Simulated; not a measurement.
# Nd2Ni2SiC, PBE +U: a self-consistent calculation at fixed positions

Program: an electronic-structure code (development build), plane waves with its own PAW datasets. The cell is a known structure type with other elements put in, then strained and with its atoms displaced. It was generated, and needn't be a real material.

## Input

Lengths are in Å, energies in eV and positions fractional. Keys for the starting density, mixing and convergence are left out.

```yaml
crystal:
  lattice:
    - [-2.061626, 3.155936, 4.55284]
    - [4.092672, -0.028263, 0.005682]
    - [2.018329, 3.102519, -4.535622]
  atoms:
    - { symbol: Nd, position: [0.325117, 0.853568, 0.677063], spin: 3.0 }
    - { symbol: Nd, position: [0.690838, 0.184512, 0.348767], spin: 3.0 }
    - { symbol: Ni, position: [0.779478, 0.520425, 0.756787], spin: 2.0 }
    - { symbol: Ni, position: [0.210776, 0.477611, 0.227592], spin: 2.0 }
    - { symbol: Si, position: [0.030904, 0.971522, 0.011269] }
    - { symbol: C, position: [0.48924, 0.489662, 0.482587] }
kpoints:
  mp_grid: { grid: [4, 5, 4], shift: [0.5, 0.5, 0.0] }
magnetization:
  spin_polarized: true
scf:
  occupations: { method: gaussian, width: 0.16 }
hamiltonian:
  pseudopotentials: { kind: paw }
  xc: pbe
  hubbard:
    projectors: all-electron-ortho-atomic
    sites:
      - { species: Nd, l: f, u_eff: 4.68 }
      - { species: Ni, l: d, u_eff: 3.43 }
total_charge: 1
basis:
  ecutwfc: 420
```

## Result

- Free energy: -27237.1623 eV per cell, -4539.5271 eV per atom (its zero depends on the PAW datasets)
- Energy extrapolated to zero smearing: -27237.1304 eV per cell
- Valence electrons: 71
- k-points at the start of the run: 40
- Spin: collinear
- Total spin moment of the cell: about 6.5 μB

Electrons near each atom are the smooth valence density's integral over a sphere (radii in Å: Nd 1.40, Ni 1.38, Si 1.40, C 1.06). The spheres may overlap, only waves up to 11 Å⁻¹ are summed, and the values aren't ionic charges. The spin moments are the program's own, from other spheres that don't overlap.

| Atom | Electrons | Spin moment, μB |
|---|---|---|
| Nd 1 | 11.36 | 2.95 |
| Nd 2 | 11.38 | 2.94 |
| Ni 3 | 18.01 | 0.03 |
| Ni 4 | 18.27 | 0.07 |
| Si 5 | 3.13 | -0.01 |
| C 6 | 4.12 | 0.00 |

Long-wave Fourier components of the smooth valence density, as its integral over the cell times exp(-iG·r), in electrons:

| h k l | d, Å | Re | Im |
|---|---|---|---|
| 1 0 0 | 5.169 | -2.29 | -0.10 |
| 0 0 1 | 5.142 | -8.38 | 0.45 |
| 1 0 -1 | 4.547 | 26.1 | -1.37 |
| 0 1 0 | 3.736 | -22.5 | -1.07 |
| 1 -1 -1 | 3.728 | -24.3 | 1.53 |
| 1 -1 0 | 3.447 | -13.2 | -1.69 |
| 0 1 1 | 3.404 | -17.0 | 3.29 |
| 1 0 1 | 3.129 | -9.36 | -3.80 |
| 2 -1 -1 | 2.748 | 5.00 | 0.22 |
| 0 1 -1 | 2.746 | 9.50 | -0.12 |
| 2 0 -1 | 2.734 | 18.4 | -0.34 |
| 1 1 0 | 2.732 | 0.47 | -1.14 |
| 1 0 -2 | 2.722 | 8.98 | 1.55 |
| 1 -1 -2 | 2.718 | 6.39 | 1.00 |

This state isn't known to be the ground state. An open f shell has many self-consistent states, and a run often ends in a higher one.
